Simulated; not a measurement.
# Ni2Si6Sm2, a composed functional: a self-consistent calculation at fixed positions

Program: an electronic-structure code (development build), plane waves with its own PAW datasets. The cell is a known structure type with other elements put in, at an estimated volume. It was generated, and needn't be a real material.

## Input

Lengths are in Å, energies in eV and positions fractional. Keys for the starting density, mixing and convergence are left out.

```yaml
crystal:
  lattice:
    - [-4.104184, 0.0, 0.0]
    - [0.0, -4.039704, 0.0]
    - [0.0, 2.019852, 10.725122]
  atoms:
    - { symbol: Ni, position: [0.5, 0.6141, 0.2282] }
    - { symbol: Si, position: [0.0, 0.5621, 0.1242] }
    - { symbol: Sm, position: [0.0, 0.1664, 0.3328] }
    - { symbol: Si, position: [0.5, 0.0585, 0.117] }
    - { symbol: Si, position: [0.5, 0.2855, 0.571] }
    - { symbol: Ni, position: [0.5, 0.3935, 0.787] }
    - { symbol: Si, position: [0.5, 0.724, 0.448] }
    - { symbol: Sm, position: [0.0, 0.8275, 0.655] }
    - { symbol: Si, position: [0.0, 0.4457, 0.8914] }
    - { symbol: Si, position: [0.5, 0.9398, 0.8796] }
kpoints:
  mp_grid: { grid: [5, 5, 2], shift: [0.0, 0.5, 0.5] }
magnetization:
  spin_polarized: false
scf:
  occupations: { method: fermi_dirac, width: 0.0668 }
  lower_state_search: "off"
hamiltonian:
  pseudopotentials: { kind: paw }
  xc: { exchange: rpw86, correlation: none }
basis:
  ecutwfc: 420
```

## Result

- Free energy: -31873.8140 eV per cell, -3187.3814 eV per atom (its zero depends on the PAW datasets)
- Energy extrapolated to zero smearing: -31873.6869 eV per cell
- Valence electrons: 92
- k-points at the start of the run: 15
- Spin: not polarised

Electrons near each atom are the smooth valence density's integral over a sphere (radii in Å: Ni 1.38, Si 1.40, Sm 1.40). The spheres may overlap, only waves up to 11 Å⁻¹ are summed, and the values aren't ionic charges.

| Atom | Electrons |
|---|---|
| Ni 1 | 18.09 |
| Si 2 | 3.42 |
| Sm 3 | 13.77 |
| Si 4 | 3.35 |
| Si 5 | 3.60 |
| Ni 6 | 18.18 |
| Si 7 | 3.59 |
| Sm 8 | 13.79 |
| Si 9 | 3.35 |
| Si 10 | 3.46 |

Long-wave Fourier components of the smooth valence density, as its integral over the cell times exp(-iG·r), in electrons:

| h k l | d, Å | Re | Im |
|---|---|---|---|
| 0 0 1 | 10.725 | -5.52 | -0.73 |
| 0 0 2 | 5.363 | -36.6 | 1.51 |
| 1 0 0 | 4.104 | -12.7 | 0.00 |
| 0 1 0 | 3.970 | -13.7 | 0.90 |
| 0 1 -1 | 3.970 | -13.7 | -0.90 |
| 1 0 1 | 3.833 | -13.3 | -0.56 |
| 1 0 -1 | 3.833 | -13.3 | 0.56 |
| 0 0 3 | 3.575 | -0.69 | 5.02 |
| 0 1 1 | 3.517 | -3.82 | -2.23 |
| 0 1 -2 | 3.517 | -3.82 | 2.22 |
| 1 0 2 | 3.259 | 16.3 | -2.99 |
| 1 0 -2 | 3.259 | 16.3 | 2.99 |
| 0 1 2 | 2.941 | 33.2 | -1.92 |
| 0 1 -3 | 2.941 | 33.2 | 1.92 |

This state isn't known to be the ground state.
